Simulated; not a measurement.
# O4S2As4, PBE: a self-consistent calculation at fixed positions

Program: an electronic-structure code (development build), plane waves with its own PAW datasets. The cell is a known structure type with other elements put in, at an estimated volume. It was generated, and needn't be a real material.

## Input

Lengths are in Å, energies in eV and positions fractional. Keys for the starting density, mixing and convergence are left out.

```yaml
crystal:
  lattice:
    - [1.773825, 3.072353, 0.0]
    - [-1.773825, 3.072353, 0.0]
    - [0.0, 0.0, 12.618775]
  atoms:
    - { symbol: O, position: [0.3333, 0.3334, 0.0661] }
    - { symbol: O, position: [0.6666, 0.6667, 0.5661] }
    - { symbol: O, position: [0.3333, 0.3334, 0.4339] }
    - { symbol: O, position: [0.6667, 0.6667, 0.9339] }
    - { symbol: S, position: [0.0, 0.0, 0.25] }
    - { symbol: S, position: [0.0, 0.0, 0.75] }
    - { symbol: As, position: [0.3333, 0.3334, 0.89298] }
    - { symbol: As, position: [0.6666, 0.6667, 0.39298] }
    - { symbol: As, position: [0.3333, 0.3334, 0.60702] }
    - { symbol: As, position: [0.6667, 0.6667, 0.10702] }
kpoints:
  mp_grid: { grid: [6, 6, 2], shift: [0.0, 0.0, 0.5] }
magnetization:
  spin_polarized: false
scf:
  occupations: { method: fermi_dirac }
  lower_state_search: "off"
hamiltonian:
  pseudopotentials: { kind: paw }
  xc: pbe
basis:
  ecutwfc: 420
```

## Result

- Free energy: -23492.2817 eV per cell, -2349.2282 eV per atom (its zero depends on the PAW datasets)
- Energy extrapolated to zero smearing: -23492.2809 eV per cell
- Valence electrons: 96
- k-points at the start of the run: 21
- Spin: not polarised

Electrons near each atom are the smooth valence density's integral over a sphere (radii in Å: O 0.95, S 1.32, As 1.40). The spheres may overlap, only waves up to 11 Å⁻¹ are summed, and the values aren't ionic charges.

| Atom | Electrons |
|---|---|
| O 1 | 5.65 |
| O 2 | 5.65 |
| O 3 | 5.65 |
| O 4 | 5.65 |
| S 5 | 5.28 |
| S 6 | 5.28 |
| As 7 | 13.88 |
| As 8 | 13.88 |
| As 9 | 13.88 |
| As 10 | 13.88 |

Long-wave Fourier components of the smooth valence density, as its integral over the cell times exp(-iG·r), in electrons:

| h k l | d, Å | Re | Im |
|---|---|---|---|
| 0 0 2 | 6.309 | 16.9 | 0.00 |
| 0 0 4 | 3.155 | -32.6 | 0.00 |
| 0 1 0 | 3.072 | -23.8 | 0.01 |
| 1 0 0 | 3.072 | -23.7 | 0.00 |
| 1 1 0 | 3.072 | -23.7 | 0.00 |
| 0 1 1 | 2.985 | 15.1 | 0.00 |
| 0 1 -1 | 2.985 | -15.1 | 0.00 |
| 1 0 1 | 2.985 | 15.1 | 0.01 |
| 1 0 -1 | 2.985 | -15.1 | 0.00 |
| 1 1 1 | 2.985 | -15.1 | 0.01 |
| 1 1 -1 | 2.985 | 15.1 | 0.00 |
| 0 1 2 | 2.762 | -14.4 | 0.00 |
| 0 1 -2 | 2.762 | -14.4 | 0.00 |
| 1 0 2 | 2.762 | -14.4 | 0.00 |

This state isn't known to be the ground state.
